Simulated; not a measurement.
# Cu2ErMg, BLYP: a self-consistent calculation at fixed positions

Program: an electronic-structure code (development build), plane waves with its own PAW datasets. The cell is a known structure type with other elements put in, then strained and with its atoms displaced. It was generated, and needn't be a real material.

## Input

Lengths are in Å, energies in eV and positions fractional. Keys for the starting density, mixing and convergence are left out.

```yaml
crystal:
  lattice:
    - [-0.075235, 3.0831, 3.192778]
    - [3.108614, -0.024835, 3.142378]
    - [3.09, 3.014088, -0.006222]
  atoms:
    - { symbol: Cu, position: [0.251068, 0.241004, 0.244514] }
    - { symbol: Cu, position: [0.747965, 0.749856, 0.740504] }
    - { symbol: Er, position: [0.017524, 0.03517, 0.989242] }
    - { symbol: Mg, position: [0.564939, 0.505095, 0.452495] }
kpoints:
  mp_grid: { grid: [5, 5, 5], shift: [0.0, 0.0, 0.0] }
magnetization:
  spin_polarized: false
scf:
  occupations: { method: tetrahedron }
  lower_state_search: "off"
hamiltonian:
  pseudopotentials: { kind: paw }
  xc: blyp
basis:
  ecutwfc: 420
```

## Result

- Free energy: -27303.1661 eV per cell, -6825.7915 eV per atom (its zero depends on the PAW datasets)
- Valence electrons: 70
- k-points at the start of the run: 63
- Spin: not polarised

Electrons near each atom are the smooth valence density's integral over a sphere (radii in Å: Cu 1.40, Er 1.40, Mg 1.40). The spheres may overlap, only waves up to 11 Å⁻¹ are summed, and the values aren't ionic charges.

| Atom | Electrons |
|---|---|
| Cu 1 | 18.84 |
| Cu 2 | 18.84 |
| Er 3 | 20.37 |
| Mg 4 | 9.31 |

Long-wave Fourier components of the smooth valence density, as its integral over the cell times exp(-iG·r), in electrons:

| h k l | d, Å | Re | Im |
|---|---|---|---|
| 1 0 0 | 3.680 | 8.86 | 1.30 |
| 0 1 0 | 3.603 | 8.99 | -3.29 |
| 0 0 1 | 3.571 | 8.37 | -1.20 |
| 1 1 1 | 3.563 | 7.79 | -3.13 |
| 1 1 0 | 3.170 | -9.03 | -9.02 |
| 0 1 1 | 3.135 | -7.88 | -2.63 |
| 1 0 1 | 3.060 | -7.54 | -2.90 |
| 1 0 -1 | 2.249 | 40.8 | -7.11 |
| 1 -1 0 | 2.224 | 41.6 | -1.60 |
| 2 1 1 | 2.217 | 40.2 | -5.34 |
| 1 2 1 | 2.210 | 40.4 | -3.73 |
| 0 1 -1 | 2.187 | 40.8 | -5.61 |
| 1 1 2 | 2.158 | 40.7 | 1.78 |
| 2 1 0 | 1.926 | 4.96 | 0.01 |

This state isn't known to be the ground state.
